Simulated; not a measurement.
# Tl2Pd2O4, PBE +U with spin-orbit coupling: a self-consistent calculation at fixed positions

Program: an electronic-structure code (development build), plane waves with its own PAW datasets. The cell is a known structure type with other elements put in, at an estimated volume. It was generated, and needn't be a real material.

## Input

Lengths are in Å, energies in eV and positions fractional. Keys for the starting density, mixing and convergence are left out.

```yaml
crystal:
  lattice:
    - [0.0, 0.0, 4.661974]
    - [4.732004, -2.732657, 2.330987]
    - [4.732004, 2.732657, -2.330987]
  atoms:
    - { symbol: Tl, position: [0.0247, 0.75, 0.25] }
    - { symbol: Tl, position: [0.9753, 0.25, 0.75] }
    - { symbol: Pd, position: [0.5, 0.0, 0.5], spin: 1, spin_axis: [0.79653, 0.45998, -0.39237] }
    - { symbol: Pd, position: [0.5, 0.5, 0.0], spin: 1, spin_axis: [0.79653, 0.45998, -0.39237] }
    - { symbol: O, position: [0.0, 0.354, 0.354] }
    - { symbol: O, position: [0.5, 0.146, 0.146] }
    - { symbol: O, position: [0.0, 0.646, 0.646] }
    - { symbol: O, position: [0.5, 0.854, 0.854] }
kpoints:
  mp_grid: { grid: [5, 4, 4], shift: [0.0, 0.5, 0.5] }
magnetization:
  noncollinear: true
  spin_orbit: true
scf:
  occupations: { method: fermi_dirac }
hamiltonian:
  pseudopotentials: { kind: paw_fr }
  xc: pbe
  hubbard:
    projectors: all-electron-ortho-atomic
    sites: [{ species: Pd, l: d, u: 2.71, j: 0.97 }]
basis:
  ecutwfc: 420
```

## Result

- Free energy: -39171.9829 eV per cell, -4896.4979 eV per atom (its zero depends on the PAW datasets)
- Energy extrapolated to zero smearing: -39171.9519 eV per cell
- Valence electrons: 86
- k-points at the start of the run: 40
- Spin: spinor wavefunctions, with every site's spin moment under 0.01 μB

Electrons near each atom are the smooth valence density's integral over a sphere (radii in Å: Tl 1.40, Pd 1.40, O 0.95). The spheres may overlap, only waves up to 11 Å⁻¹ are summed, and the values aren't ionic charges.

| Atom | Electrons |
|---|---|
| Tl 1 | 11.25 |
| Tl 2 | 11.25 |
| Pd 3 | 17.44 |
| Pd 4 | 17.44 |
| O 5 | 5.60 |
| O 6 | 5.60 |
| O 7 | 5.60 |
| O 8 | 5.60 |

Eigenvalues of the Hubbard occupation matrices (spin and orbital together):

- Pd 3 4d: 0.55 0.55 0.87 0.87 0.97 0.97 0.98 0.98 0.98 0.98
- Pd 4 4d: 0.55 0.55 0.87 0.87 0.97 0.97 0.98 0.98 0.98 0.98

Long-wave Fourier components of the smooth valence density, as its integral over the cell times exp(-iG·r), in electrons:

| h k l | d, Å | Re | Im |
|---|---|---|---|
| 0 1 1 | 4.732 | -15.7 | 0.00 |
| 1 0 -1 | 4.182 | -9.60 | 0.00 |
| 1 1 0 | 4.182 | -9.60 | 0.00 |
| 1 0 0 | 3.547 | -9.96 | 0.00 |
| 1 1 -1 | 3.547 | 9.96 | 0.00 |
| 1 1 1 | 2.838 | 34.9 | 0.00 |
| 1 -1 -1 | 2.838 | 34.9 | 0.00 |
| 1 0 -2 | 2.838 | -34.9 | 0.00 |
| 1 2 0 | 2.838 | -34.9 | 0.00 |
| 0 1 -1 | 2.733 | -17.3 | 0.00 |
| 1 2 1 | 2.613 | 16.4 | 0.00 |
| 1 -1 -2 | 2.613 | 16.4 | 0.00 |
| 0 0 2 | 2.366 | 4.55 | 0.00 |
| 0 2 0 | 2.366 | 4.55 | 0.00 |

This state isn't known to be the ground state.
